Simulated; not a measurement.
# F6YCs2Na, PBE with spin-orbit coupling: a self-consistent calculation at fixed positions

Program: an electronic-structure code (development build), plane waves with its own PAW datasets. The cell matches entry 1539464 of the Crystallography Open Database, at 0.994 times its volume per atom.

## Input

Lengths are in Å, energies in eV and positions fractional. Keys for the starting density, mixing and convergence are left out.

```yaml
crystal:
  lattice:
    - [0.0, 4.529088, 4.529088]
    - [4.529088, 0.0, 4.529088]
    - [4.529088, 4.529088, 0.0]
  atoms:
    - { symbol: F, position: [0.75, 0.25, 0.25] }
    - { symbol: F, position: [0.25, 0.75, 0.25] }
    - { symbol: F, position: [0.25, 0.75, 0.75] }
    - { symbol: F, position: [0.75, 0.25, 0.75] }
    - { symbol: F, position: [0.25, 0.25, 0.75] }
    - { symbol: F, position: [0.75, 0.75, 0.25] }
    - { symbol: "Y", position: [0.0, 0.0, 0.0] }
    - { symbol: Cs, position: [0.25, 0.25, 0.25] }
    - { symbol: Cs, position: [0.75, 0.75, 0.75] }
    - { symbol: Na, position: [0.5, 0.5, 0.5] }
kpoints:
  mp_grid: { grid: [4, 4, 4], shift: [0.0, 0.0, 0.0] }
magnetization:
  noncollinear: true
  spin_orbit: true
scf:
  occupations: { method: fermi_dirac }
hamiltonian:
  pseudopotentials: { kind: paw_fr }
  xc: pbe
basis:
  ecutwfc: 420
```

## Result

- Free energy: -21552.4414 eV per cell, -2155.2441 eV per atom (its zero depends on the PAW datasets)
- Energy extrapolated to zero smearing: -21552.4414 eV per cell
- Valence electrons: 80
- k-points at the start of the run: 8
- Spin: spinor wavefunctions, with every site's spin moment under 0.01 μB

Electrons near each atom are the smooth valence density's integral over a sphere (radii in Å: F 0.96, Y 1.40, Cs 1.40, Na 1.40). The spheres may overlap, only waves up to 11 Å⁻¹ are summed, and the values aren't ionic charges.

| Atom | Electrons |
|---|---|
| F 1 | 6.70 |
| F 2 | 6.70 |
| F 3 | 6.70 |
| F 4 | 6.70 |
| F 5 | 6.70 |
| F 6 | 6.70 |
| Y 7 | 8.85 |
| Cs 8 | 6.71 |
| Cs 9 | 6.71 |
| Na 10 | 8.48 |

Long-wave Fourier components of the smooth valence density, as its integral over the cell times exp(-iG·r), in electrons:

| h k l | d, Å | Re | Im |
|---|---|---|---|
| 0 0 1 | 5.230 | 0.11 | 0.00 |
| 0 1 0 | 5.230 | 0.11 | 0.00 |
| 1 0 0 | 5.230 | 0.11 | 0.00 |
| 1 1 1 | 5.230 | 0.11 | 0.00 |
| 0 1 1 | 4.529 | 17.2 | 0.00 |
| 1 0 1 | 4.529 | 17.2 | 0.00 |
| 1 1 0 | 4.529 | 17.2 | 0.00 |
| 0 1 -1 | 3.203 | 7.78 | 0.00 |
| 1 0 -1 | 3.203 | 7.78 | 0.00 |
| 1 1 2 | 3.203 | 7.78 | 0.00 |
| 1 2 1 | 3.203 | 7.78 | 0.00 |
| 1 -1 0 | 3.203 | 7.78 | 0.00 |
| 2 1 1 | 3.203 | 7.78 | 0.00 |
| 0 1 2 | 2.731 | -1.69 | 0.00 |

This state isn't known to be the ground state.
